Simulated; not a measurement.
# WRb, HSE06: a self-consistent calculation at fixed positions

Program: an electronic-structure code (development build), plane waves with its own PAW datasets. The cell is a known structure type with other elements put in, at an estimated volume. It was generated, and needn't be a real material.

## Input

Lengths are in Å, energies in eV and positions fractional. Keys for the starting density, mixing and convergence are left out.

```yaml
crystal:
  lattice:
    - [2.01709412, 3.49370405, 0.0]
    - [-2.01709412, 3.49370405, 0.0]
    - [0.0, 0.0, 3.9379337]
  atoms:
    - { symbol: W, position: [0.0, 0.0, 0.0], spin: 1.0 }
    - { symbol: Rb, position: [0.66667, 0.66666, 0.5], spin: 0.0 }
kpoints:
  mp_grid: { grid: [3, 3, 3], shift: [0, 0, 0] }
magnetization:
  spin_polarized: true
scf:
  occupations: { method: fermi_dirac }
hamiltonian:
  pseudopotentials: { kind: paw }
  xc: hse06
basis:
  ecutwfc: 420
```

## Result

The hybrid ran on the mesh above. Its free energy and density were then corrected to a 5×5×5 mesh, by adding the change that a PBE run showed between the two meshes.

- Free energy: -13648.0776 eV per cell, -6824.0388 eV per atom (its zero depends on the PAW datasets)
- Valence electrons: 23
- k-points at the start of the run: 6
- Spin: collinear
- Total spin moment of the cell: about 4.1 μB

Electrons near each atom are the smooth valence density's integral over a sphere (radii in Å: W 1.40, Rb 1.40). The spheres may overlap, only waves up to 11 Å⁻¹ are summed, and the values aren't ionic charges. The spin moments are the program's own, from other spheres that don't overlap.

| Atom | Electrons | Spin moment, μB |
|---|---|---|
| W 1 | 12.16 | 3.50 |
| Rb 2 | 7.68 | 0.24 |

Long-wave Fourier components of the smooth valence density, as its integral over the cell times exp(-iG·r), in electrons:

| h k l | d, Å | Re | Im |
|---|---|---|---|
| 0 0 1 | 3.938 | 3.98 | 0.00 |
| 1 0 0 | 3.494 | 6.09 | 4.23 |
| 0 1 0 | 3.494 | 6.09 | 4.23 |
| 1 1 0 | 3.494 | 6.09 | -4.23 |
| 1 0 1 | 2.613 | 7.82 | -2.96 |
| 1 0 -1 | 2.613 | 7.82 | -2.96 |
| 0 1 1 | 2.613 | 7.82 | -2.96 |
| 0 1 -1 | 2.613 | 7.82 | -2.96 |
| 1 1 1 | 2.613 | 7.82 | 2.96 |
| 1 1 -1 | 2.613 | 7.82 | 2.96 |
| 1 -1 0 | 2.017 | 5.99 | 0.00 |
| 1 2 0 | 2.017 | 5.99 | 0.00 |
| 2 1 0 | 2.017 | 5.99 | 0.00 |
| 0 0 2 | 1.969 | 5.59 | 0.00 |

This state isn't known to be the ground state.
